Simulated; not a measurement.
# Se4Ho2Rb2, PBE +U: a self-consistent calculation at fixed positions

Program: an electronic-structure code (development build), plane waves with its own PAW datasets. The cell is a known structure type with other elements put in, at an estimated volume. It was generated, and needn't be a real material.

## Input

Lengths are in Å, energies in eV and positions fractional. Keys for the starting density, mixing and convergence are left out.

```yaml
crystal:
  lattice:
    - [4.12198387, -2.37982793, 7.79791365]
    - [-2.06099194, 3.56974685, 0.0]
    - [4.12198387, 2.37982793, -7.79791365]
  atoms:
    - { symbol: Se, position: [0.4644, 0.4644, 0.7678] }
    - { symbol: Se, position: [0.9644, 0.4644, 0.2678] }
    - { symbol: Se, position: [0.0356, 0.5356, 0.7322] }
    - { symbol: Se, position: [0.5356, 0.5356, 0.2322] }
    - { symbol: Ho, position: [0.0, 0.0, 0.5], spin: 4.0 }
    - { symbol: Ho, position: [0.5, 0.0, 0.0], spin: -4.0 }
    - { symbol: Rb, position: [0.0, 0.0, 0.0] }
    - { symbol: Rb, position: [0.5, 0.0, 0.5] }
kpoints:
  mp_grid: { grid: [3, 5, 3], shift: [0.5, 0.0, 0.0] }
magnetization:
  spin_polarized: true
scf:
  occupations: { method: fermi_dirac, width: 0.0632 }
hamiltonian:
  pseudopotentials: { kind: paw }
  xc: pbe
  hubbard:
    projectors: all-electron-ortho-atomic
    sites: [{ species: Ho, l: f, u_eff: 3.51 }]
basis:
  ecutwfc: 420
```

## Result

- Free energy: -51062.1005 eV per cell, -6382.7626 eV per atom (its zero depends on the PAW datasets)
- Energy extrapolated to zero smearing: -51062.1005 eV per cell
- Valence electrons: 124
- k-points at the start of the run: 23
- Spin: collinear
- Total spin moment of the cell: about 0.0 μB

Electrons near each atom are the smooth valence density's integral over a sphere (radii in Å: Se 1.40, Ho 1.40, Rb 1.40). The spheres may overlap, only waves up to 11 Å⁻¹ are summed, and the values aren't ionic charges. The spin moments are the program's own, from other spheres that don't overlap.

| Atom | Electrons | Spin moment, μB |
|---|---|---|
| Se 1 | 15.15 | 0.00 |
| Se 2 | 15.15 | 0.00 |
| Se 3 | 15.15 | 0.00 |
| Se 4 | 15.15 | 0.00 |
| Ho 5 | 18.74 | 3.93 |
| Ho 6 | 18.74 | -3.93 |
| Rb 7 | 7.50 | 0.00 |
| Rb 8 | 7.50 | 0.00 |

Long-wave Fourier components of the smooth valence density, as its integral over the cell times exp(-iG·r), in electrons:

| h k l | d, Å | Re | Im |
|---|---|---|---|
| 1 0 -1 | 7.798 | -42.8 | 0.00 |
| 2 0 -2 | 3.899 | 2.26 | 0.00 |
| 1 -1 -1 | 3.529 | -14.1 | 0.00 |
| 1 -1 1 | 3.529 | -14.1 | 0.00 |
| 1 0 1 | 3.529 | -14.1 | 0.00 |
| 0 1 0 | 3.414 | -7.49 | 0.00 |
| 2 -1 0 | 3.414 | -7.49 | 0.00 |
| 0 0 2 | 3.414 | -7.49 | 0.00 |
| 0 1 -2 | 3.047 | 75.5 | 0.00 |
| 2 -1 -2 | 3.047 | 75.5 | 0.00 |
| 2 0 0 | 3.047 | 75.5 | 0.00 |
| 1 1 -1 | 2.838 | 4.32 | 0.00 |
| 3 -1 -1 | 2.838 | 4.32 | 0.00 |
| 1 0 -3 | 2.838 | 4.32 | 0.00 |

This state isn't known to be the ground state. An open f shell has many self-consistent states, and a run often ends in a higher one.
